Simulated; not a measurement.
# LaSb, PBE0: a self-consistent calculation at fixed positions

Program: an electronic-structure code (development build), plane waves with its own PAW datasets. The cell is a crystal's, with a point defect. It was generated, and needn't be a real material.

## Input

Lengths are in Å, energies in eV and positions fractional. Keys for the starting density, mixing and convergence are left out.

```yaml
crystal:
  lattice:
    - [-0.028354, 3.254075, 3.251568]
    - [3.259979, -0.032147, 3.255361]
    - [3.273916, 3.271806, -0.046085]
  atoms:
    - { symbol: La, position: [0.032543, 0.017475, 0.965922] }
    - { symbol: Sb, position: [0.367898, 0.556561, 0.517011] }
kpoints:
  mp_grid: { grid: [3, 3, 3], shift: [0, 0, 0] }
magnetization:
  spin_polarized: false
scf:
  occupations: { method: fermi_dirac }
hamiltonian:
  pseudopotentials: { kind: paw }
  xc: pbe0
basis:
  ecutwfc: 420
```

## Result

The hybrid ran on the mesh above. Its free energy and density were then corrected to a 5×5×5 mesh, by adding the change that a PBE run showed between the two meshes.

- Free energy: -12743.6508 eV per cell, -6371.8254 eV per atom (its zero depends on the PAW datasets)
- Valence electrons: 26
- k-points at the start of the run: 14
- Spin: not polarised

Electrons near each atom are the smooth valence density's integral over a sphere (radii in Å: La 1.40, Sb 1.40). The spheres may overlap, only waves up to 11 Å⁻¹ are summed, and the values aren't ionic charges.

| Atom | Electrons |
|---|---|
| La 1 | 8.17 |
| Sb 2 | 13.35 |

Long-wave Fourier components of the smooth valence density, as its integral over the cell times exp(-iG·r), in electrons:

| h k l | d, Å | Re | Im |
|---|---|---|---|
| 0 0 1 | 3.816 | -5.21 | 2.33 |
| 0 1 0 | 3.794 | -4.51 | 3.11 |
| 1 0 0 | 3.788 | -1.78 | -9.03 |
| 1 1 1 | 3.745 | -4.45 | -4.35 |
| 0 1 1 | 3.281 | 13.1 | -3.84 |
| 1 0 1 | 3.279 | 11.7 | 6.42 |
| 1 1 0 | 3.276 | 12.8 | 3.02 |
| 0 1 -1 | 2.335 | 8.88 | -2.43 |
| 1 0 -1 | 2.333 | 6.24 | 4.63 |
| 1 -1 0 | 2.325 | 4.90 | 6.17 |
| 1 1 2 | 2.314 | 8.87 | 2.03 |
| 1 2 1 | 2.303 | 8.99 | -0.38 |
| 2 1 1 | 2.300 | 4.64 | 5.67 |
| 1 1 -1 | 1.990 | -3.53 | -3.86 |

This state isn't known to be the ground state.
